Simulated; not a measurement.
# H22Y11, a composed functional: a self-consistent calculation at fixed positions

Program: an electronic-structure code (development build), plane waves with its own PAW datasets. The cell is a slab in vacuum. It was generated, and needn't be a real material.

## Input

Lengths are in Å, energies in eV and positions fractional. Keys for the starting density, mixing and convergence are left out.

```yaml
crystal:
  lattice:
    - [3.646092, 0.0, 0.0]
    - [1.969975, 3.222057, 0.0]
    - [0.0, 0.0, 48.34057471]
  atoms:
    - { symbol: H, position: [0.519301, 0.472946, 0.20160921] }
    - { symbol: H, position: [0.889809, 0.847695, 0.26237044] }
    - { symbol: H, position: [0.104441, 0.148552, 0.32581766] }
    - { symbol: H, position: [0.505053, 0.499314, 0.39116538] }
    - { symbol: H, position: [0.898944, 0.848865, 0.45074164] }
    - { symbol: H, position: [0.214467, 0.047615, 0.51527606] }
    - { symbol: H, position: [0.528436, 0.477067, 0.57923149] }
    - { symbol: H, position: [0.914433, 0.739251, 0.64330406] }
    - { symbol: H, position: [0.180118, 0.119576, 0.70452124] }
    - { symbol: H, position: [0.552598, 0.41007, 0.76602329] }
    - { symbol: H, position: [0.893894, 0.730453, 0.82416428] }
    - { symbol: H, position: [0.889938, 0.745129, 0.17583573] }
    - { symbol: H, position: [0.164264, 0.149108, 0.23394721] }
    - { symbol: H, position: [0.499582, 0.493092, 0.29226772] }
    - { symbol: H, position: [0.860231, 0.794646, 0.35986738] }
    - { symbol: H, position: [0.161412, 0.184858, 0.41802354] }
    - { symbol: H, position: [0.516148, 0.460795, 0.4848394] }
    - { symbol: H, position: [0.809883, 0.753006, 0.54755002] }
    - { symbol: H, position: [0.175254, 0.174365, 0.6098898] }
    - { symbol: H, position: [0.537158, 0.448301, 0.67353845] }
    - { symbol: H, position: [0.87984, 0.808348, 0.73843611] }
    - { symbol: H, position: [0.197612, 0.065544, 0.79703979] }
    - { symbol: "Y", position: [0.153234, 0.214671, 0.18851303] }
    - { symbol: "Y", position: [0.523656, 0.524609, 0.24524065] }
    - { symbol: "Y", position: [0.850551, 0.807865, 0.31015518] }
    - { symbol: "Y", position: [0.157265, 0.132674, 0.37188815] }
    - { symbol: "Y", position: [0.533692, 0.494411, 0.43765979] }
    - { symbol: "Y", position: [0.894364, 0.740807, 0.49889046] }
    - { symbol: "Y", position: [0.162471, 0.136777, 0.56201489] }
    - { symbol: "Y", position: [0.548132, 0.47598, 0.62337029] }
    - { symbol: "Y", position: [0.831199, 0.786496, 0.68762154] }
    - { symbol: "Y", position: [0.234974, 0.05699, 0.74804481] }
    - { symbol: "Y", position: [0.559519, 0.407911, 0.80869816] }
kpoints:
  mp_grid: { grid: [6, 6, 1], shift: [0.5, 0.5, 0.0] }
magnetization:
  spin_polarized: false
scf:
  occupations: { method: fermi_dirac }
  lower_state_search: "off"
hamiltonian:
  pseudopotentials: { kind: paw }
  xc: { exchange: r2scan, correlation: pbe }
efield:
  axis: 3
  dipole_correction: true
basis:
  ecutwfc: 500
```

## Result

- Free energy: -42828.7345 eV per cell, -1297.8404 eV per atom (its zero depends on the PAW datasets)
- Energy extrapolated to zero smearing: -42828.6207 eV per cell
- Valence electrons: 143
- k-points at the start of the run: 18
- Spin: not polarised

Electrons near each atom are the smooth valence density's integral over a sphere (radii in Å: H 0.66, Y 1.40). The spheres may overlap, only waves up to 11 Å⁻¹ are summed, and the values aren't ionic charges.

| Atom | Electrons |
|---|---|
| H 1 | 0.74 |
| H 2 | 0.70 |
| H 3 | 0.71 |
| H 4 | 0.69 |
| H 5 | 0.71 |
| H 6 | 0.70 |
| H 7 | 0.71 |
| H 8 | 0.70 |
| H 9 | 0.72 |
| H 10 | 0.71 |
| H 11 | 0.68 |
| H 12 | 0.73 |
| H 13 | 0.73 |
| H 14 | 0.69 |
| H 15 | 0.71 |
| H 16 | 0.69 |
| H 17 | 0.72 |
| H 18 | 0.71 |
| H 19 | 0.71 |
| H 20 | 0.70 |
| H 21 | 0.73 |
| H 22 | 0.72 |
| Y 23 | 8.97 |
| Y 24 | 8.92 |
| Y 25 | 8.83 |
| Y 26 | 8.85 |
| Y 27 | 8.86 |
| Y 28 | 8.85 |
| Y 29 | 8.87 |
| Y 30 | 8.87 |
| Y 31 | 8.86 |
| Y 32 | 8.92 |
| Y 33 | 8.89 |

Long-wave Fourier components of the smooth valence density, as the integral over the cell of the density times exp(-iG·r), in electrons:

| h k l | d, Å | Re | Im |
|---|---|---|---|
| 0 0 1 | 48.341 | -55.0 | -0.32 |
| 0 0 2 | 24.170 | -32.0 | -1.23 |
| 0 0 3 | 16.113 | -4.76 | 0.25 |
| 0 0 4 | 12.085 | 14.6 | 0.97 |
| 0 0 5 | 9.668 | 15.0 | 0.95 |
| 0 0 6 | 8.057 | 3.07 | -0.99 |
| 0 0 7 | 6.906 | -8.96 | -1.75 |
| 0 0 8 | 6.043 | -10.4 | 2.80 |
| 0 0 9 | 5.371 | -2.17 | -1.54 |
| 0 0 10 | 4.834 | 6.18 | -0.67 |
| 0 0 11 | 4.395 | 8.38 | 0.94 |
| 0 0 12 | 4.028 | 3.29 | 1.03 |
| 0 0 13 | 3.719 | -2.63 | 1.12 |
| 0 0 14 | 3.453 | -11.8 | -4.03 |

This state isn't known to be the ground state.
